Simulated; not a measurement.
# Mg2Si2O6, PBE: a self-consistent calculation at fixed positions

Program: an electronic-structure code (development build), plane waves with its own PAW datasets. The cell is strained, with displaced atoms. It was generated, and needn't be a real material. It carries a charge of -1 e.

## Input

Lengths are in Å, energies in eV and positions fractional. Keys for the starting density, mixing and convergence are left out.

```yaml
crystal:
  lattice:
    - [2.484112, 4.12925, 0.130801]
    - [-2.398202, 4.07965, 0.065031]
    - [-2.363979, 1.451406, 4.710532]
  atoms:
    - { symbol: Mg, position: [0.398154, 0.205155, 0.139386] }
    - { symbol: Mg, position: [0.651916, 0.686185, 0.919822] }
    - { symbol: Si, position: [0.139352, 0.677746, 0.458546] }
    - { symbol: Si, position: [0.88172, 0.285858, 0.513208] }
    - { symbol: O, position: [0.547917, 0.195928, 0.764117] }
    - { symbol: O, position: [0.19815, 0.863301, 0.678675] }
    - { symbol: O, position: [0.959815, 0.486779, 0.705103] }
    - { symbol: O, position: [0.45475, 0.761027, 0.290184] }
    - { symbol: O, position: [0.782039, 0.179961, 0.274598] }
    - { symbol: O, position: [0.035498, 0.504546, 0.284927] }
kpoints:
  mp_grid: { grid: [5, 5, 4], shift: [0.0, 0.5, 0.0] }
magnetization:
  spin_polarized: false
scf:
  occupations: { method: fermi_dirac }
  lower_state_search: "off"
hamiltonian:
  pseudopotentials: { kind: paw }
  xc: pbe
total_charge: -1
basis:
  ecutwfc: 420
```

## Result

- Free energy: -8519.6437 eV per cell, -851.9644 eV per atom (its zero depends on the PAW datasets)
- Energy extrapolated to zero smearing: -8519.6139 eV per cell
- Valence electrons: 65
- k-points at the start of the run: 51
- Spin: not polarised

Electrons near each atom are the smooth valence density's integral over a sphere (radii in Å: Mg 1.40, Si 1.40, O 0.95). The spheres may overlap, only waves up to 11 Å⁻¹ are summed, and the values aren't ionic charges.

| Atom | Electrons |
|---|---|
| Mg 1 | 10.24 |
| Mg 2 | 9.77 |
| Si 3 | 5.84 |
| Si 4 | 6.71 |
| O 5 | 5.76 |
| O 6 | 5.96 |
| O 7 | 5.94 |
| O 8 | 5.90 |
| O 9 | 5.95 |
| O 10 | 6.05 |

Long-wave Fourier components of the smooth valence density, as the integral over the cell of the density times exp(-iG·r), in electrons:

| h k l | d, Å | Re | Im |
|---|---|---|---|
| 0 0 1 | 4.706 | 1.64 | -3.06 |
| 1 0 0 | 4.106 | -5.76 | 1.99 |
| 0 1 1 | 3.990 | -5.80 | -1.60 |
| 1 1 0 | 3.890 | -8.02 | -2.89 |
| 1 1 1 | 3.619 | -6.34 | 0.71 |
| 0 1 0 | 3.581 | -4.23 | -1.17 |
| 1 0 -1 | 3.557 | -9.20 | 1.59 |
| 1 0 1 | 2.774 | -12.8 | 6.23 |
| 0 1 2 | 2.692 | -9.82 | 1.44 |
| 1 1 -1 | 2.616 | -10.2 | -1.29 |
| 1 -1 -1 | 2.440 | 3.15 | -4.66 |
| 2 1 0 | 2.405 | 3.80 | -0.36 |
| 1 1 2 | 2.377 | 6.34 | -2.59 |
| 1 2 1 | 2.365 | 0.67 | 4.23 |

This state isn't known to be the ground state.
